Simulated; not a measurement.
# TlKO6Li6, PBEsol: a self-consistent calculation at fixed positions

Program: an electronic-structure code (development build), plane waves with its own PAW datasets. The cell is a known structure type with other elements put in, at an estimated volume, with no exact symmetry. It was generated, and needn't be a real material.

## Input

Lengths are in Å, energies in eV and positions fractional. Keys for the starting density, mixing and convergence are left out.

```yaml
crystal:
  lattice:
    - [4.13123528, 2.39270308, 2.39162779]
    - [-4.11863626, 2.39673593, 2.36579262]
    - [0.0097922, -4.77469343, 2.36397468]
  atoms:
    - { symbol: Tl, position: [0.995427, 0.999801, 0.003145] }
    - { symbol: K, position: [0.497944, 0.500194, 0.499833] }
    - { symbol: O, position: [0.275584, 0.914675, 0.279317] }
    - { symbol: O, position: [0.27148, 0.27245, 0.905527] }
    - { symbol: O, position: [0.906045, 0.276493, 0.277277] }
    - { symbol: O, position: [0.71819, 0.085272, 0.713218] }
    - { symbol: O, position: [0.086861, 0.716758, 0.721135] }
    - { symbol: O, position: [0.717249, 0.720315, 0.090617] }
    - { symbol: Li, position: [0.658361, 0.341313, 0.995563] }
    - { symbol: Li, position: [0.004204, 0.650351, 0.344173] }
    - { symbol: Li, position: [0.343815, 0.999301, 0.655216] }
    - { symbol: Li, position: [0.348619, 0.65033, 0.005121] }
    - { symbol: Li, position: [0.999951, 0.346438, 0.653958] }
    - { symbol: Li, position: [0.649899, 0.001856, 0.351082] }
kpoints:
  mp_grid: { grid: [4, 4, 4], shift: [0.5, 0.0, 0.5] }
magnetization:
  spin_polarized: false
scf:
  occupations: { method: fermi_dirac, width: 0.0163 }
  lower_state_search: "off"
hamiltonian:
  pseudopotentials: { kind: paw }
  xc: pbesol
basis:
  ecutwfc: 420
```

## Result

- Free energy: -17398.9725 eV per cell, -1242.7838 eV per atom (its zero depends on the PAW datasets)
- Energy extrapolated to zero smearing: -17398.9707 eV per cell
- Valence electrons: 76
- k-points at the start of the run: 32
- Spin: not polarised

Electrons near each atom are the smooth valence density's integral over a sphere (radii in Å: Tl 1.40, K 1.40, O 0.95, Li 1.40). The spheres may overlap, only waves up to 11 Å⁻¹ are summed, and the values aren't ionic charges.

| Atom | Electrons |
|---|---|
| Tl 1 | 11.90 |
| K 2 | 7.88 |
| O 3 | 5.66 |
| O 4 | 5.65 |
| O 5 | 5.67 |
| O 6 | 5.66 |
| O 7 | 5.64 |
| O 8 | 5.65 |
| Li 9 | 4.01 |
| Li 10 | 4.04 |
| Li 11 | 4.11 |
| Li 12 | 4.05 |
| Li 13 | 4.14 |
| Li 14 | 4.20 |

Long-wave Fourier components of the smooth valence density, as its integral over the cell times exp(-iG·r), in electrons:

| h k l | d, Å | Re | Im |
|---|---|---|---|
| 1 0 0 | 5.064 | 7.80 | 0.25 |
| 0 0 1 | 5.042 | 7.31 | -0.11 |
| 0 1 0 | 5.038 | 7.95 | -0.18 |
| 0 1 -1 | 4.137 | 4.74 | 0.32 |
| 1 0 -1 | 4.134 | 5.03 | 0.20 |
| 1 -1 0 | 4.125 | 4.77 | 0.40 |
| 1 1 -1 | 3.207 | 13.3 | 0.31 |
| 1 -1 1 | 3.201 | 13.3 | 0.08 |
| 1 1 0 | 3.194 | 9.83 | -0.04 |
| 1 0 1 | 3.192 | 10.5 | 0.11 |
| 1 -1 -1 | 3.185 | 13.4 | 0.17 |
| 0 1 1 | 3.178 | 9.99 | -0.09 |
| 2 0 -1 | 2.534 | -12.2 | 0.05 |
| 2 0 0 | 2.532 | -0.80 | -0.32 |

This state isn't known to be the ground state.
